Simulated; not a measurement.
# PbTiO3, PBE +U: a self-consistent calculation at fixed positions

Program: an electronic-structure code (development build), plane waves with its own PAW datasets. The cell is strained, with displaced atoms. It was generated, and needn't be a real material.

## Input

Lengths are in Å, energies in eV and positions fractional. Keys for the starting density, mixing and convergence are left out.

```yaml
crystal:
  lattice:
    - [3.930345, -0.033962, -0.017704]
    - [-0.033962, 3.91899, -0.069274]
    - [-0.017704, -0.069274, 3.832222]
  atoms:
    - { symbol: Pb, position: [0.964751, 0.984678, 0.007933] }
    - { symbol: Ti, position: [0.517531, 0.521132, 0.483744] }
    - { symbol: O, position: [0.020179, 0.494968, 0.497874] }
    - { symbol: O, position: [0.514403, 0.974321, 0.48599] }
    - { symbol: O, position: [0.504942, 0.516398, 0.013313] }
kpoints:
  mp_grid: { grid: [5, 5, 5], shift: [0.5, 0.0, 0.0] }
magnetization:
  spin_polarized: true
scf:
  occupations: { method: cold, width: 0.0203 }
hamiltonian:
  pseudopotentials: { kind: paw }
  xc: pbe
  hubbard:
    projectors: all-electron-ortho-atomic
    sites: [{ species: Ti, l: d, u_eff: 5.31 }]
basis:
  ecutwfc: 420
```

## Result

- Free energy: -16107.3117 eV per cell, -3221.4623 eV per atom (its zero depends on the PAW datasets)
- Energy extrapolated to zero smearing: -16107.3117 eV per cell
- Valence electrons: 44
- k-points at the start of the run: 63
- Spin: collinear, with every site's spin moment under 0.01 μB

Electrons near each atom are the smooth valence density's integral over a sphere (radii in Å: Pb 1.40, Ti 1.40, O 0.95). The spheres may overlap, only waves up to 11 Å⁻¹ are summed, and the values aren't ionic charges.

| Atom | Electrons |
|---|---|
| Pb 1 | 11.85 |
| Ti 2 | 12.31 |
| O 3 | 5.74 |
| O 4 | 5.79 |
| O 5 | 5.80 |

Eigenvalues of the Hubbard occupation matrices (spin up; spin down):

- Ti 2 3d: 0.16 0.16 0.17 0.29 0.31; 0.16 0.16 0.17 0.29 0.31

Long-wave Fourier components of the smooth valence density, as the integral over the cell of the density times exp(-iG·r), in electrons:

| h k l | d, Å | Re | Im |
|---|---|---|---|
| 1 0 0 | 3.930 | -4.46 | 2.93 |
| 0 1 0 | 3.917 | -4.31 | 3.22 |
| 0 0 1 | 3.830 | -4.25 | -2.26 |
| 1 -1 0 | 2.799 | 9.45 | 3.11 |
| 0 1 -1 | 2.789 | 9.02 | -0.78 |
| 1 0 -1 | 2.756 | 8.73 | 0.00 |
| 1 1 0 | 2.750 | 8.60 | 0.00 |
| 1 0 1 | 2.730 | 9.02 | 2.06 |
| 0 1 1 | 2.691 | 9.10 | 0.03 |
| 1 -1 1 | 2.280 | 10.5 | -1.49 |
| 1 1 -1 | 2.268 | 10.5 | 3.16 |
| 1 -1 -1 | 2.240 | 9.98 | 0.08 |
| 1 1 1 | 2.201 | 9.81 | 1.59 |
| 2 0 0 | 1.965 | 17.1 | -0.73 |

This state isn't known to be the ground state.
